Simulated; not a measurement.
# K3GaF6, PBE: a self-consistent calculation at fixed positions

Program: an electronic-structure code (development build), plane waves with its own PAW datasets. The cell is strained, with displaced atoms. It was generated, and needn't be a real material.

## Input

Lengths are in Å, energies in eV and positions fractional. Keys for the starting density, mixing and convergence are left out.

```yaml
crystal:
  lattice:
    - [-0.003332, 4.341976, 4.335537]
    - [4.342115, -0.007846, 4.340051]
    - [4.337765, 4.34214, -0.003495]
  atoms:
    - { symbol: K, position: [0.276966, 0.246882, 0.240248] }
    - { symbol: K, position: [0.743484, 0.765529, 0.743097] }
    - { symbol: K, position: [0.005692, 0.969196, 0.985288] }
    - { symbol: Ga, position: [0.511123, 0.511042, 0.44934] }
    - { symbol: F, position: [0.737864, 0.268733, 0.287157] }
    - { symbol: F, position: [0.291017, 0.670444, 0.29017] }
    - { symbol: F, position: [0.252776, 0.70117, 0.716663] }
    - { symbol: F, position: [0.717122, 0.285087, 0.714281] }
    - { symbol: F, position: [0.300473, 0.282209, 0.701988] }
    - { symbol: F, position: [0.685847, 0.706843, 0.30013] }
kpoints:
  mp_grid: { grid: [4, 4, 4], shift: [0.5, 0.5, 0.5] }
magnetization:
  spin_polarized: false
scf:
  occupations: { method: gaussian, width: 0.0342 }
  lower_state_search: "off"
hamiltonian:
  pseudopotentials: { kind: paw }
  xc: pbe
basis:
  ecutwfc: 420
```

## Result

- Free energy: -13255.8674 eV per cell, -1325.5867 eV per atom (its zero depends on the PAW datasets)
- Energy extrapolated to zero smearing: -13255.8674 eV per cell
- Valence electrons: 82
- k-points at the start of the run: 32
- Spin: not polarised

Electrons near each atom are the smooth valence density's integral over a sphere (radii in Å: K 1.40, Ga 1.40, F 0.96). The spheres may overlap, only waves up to 11 Å⁻¹ are summed, and the values aren't ionic charges.

| Atom | Electrons |
|---|---|
| K 1 | 7.79 |
| K 2 | 7.79 |
| K 3 | 7.95 |
| Ga 4 | 14.87 |
| F 5 | 6.77 |
| F 6 | 6.84 |
| F 7 | 6.73 |
| F 8 | 6.71 |
| F 9 | 6.73 |
| F 10 | 6.87 |

Long-wave Fourier components of the smooth valence density, as its integral over the cell times exp(-iG·r), in electrons:

| h k l | d, Å | Re | Im |
|---|---|---|---|
| 0 1 0 | 5.021 | -13.5 | 0.93 |
| 0 0 1 | 5.014 | -13.2 | -2.43 |
| 1 0 0 | 5.014 | -13.5 | 0.42 |
| 1 1 1 | 5.008 | -13.4 | -1.15 |
| 1 0 1 | 4.346 | 17.6 | 4.20 |
| 0 1 1 | 4.342 | 17.1 | 5.20 |
| 1 1 0 | 4.340 | 18.4 | 3.15 |
| 1 -1 0 | 3.074 | 15.4 | 0.88 |
| 0 1 -1 | 3.074 | 16.2 | -4.45 |
| 1 2 1 | 3.070 | 15.7 | 1.94 |
| 1 0 -1 | 3.069 | 15.3 | -6.29 |
| 1 1 2 | 3.069 | 14.6 | 4.95 |
| 2 1 1 | 3.068 | 15.2 | 0.61 |
| 1 -1 1 | 2.623 | 0.29 | -4.62 |

This state isn't known to be the ground state.
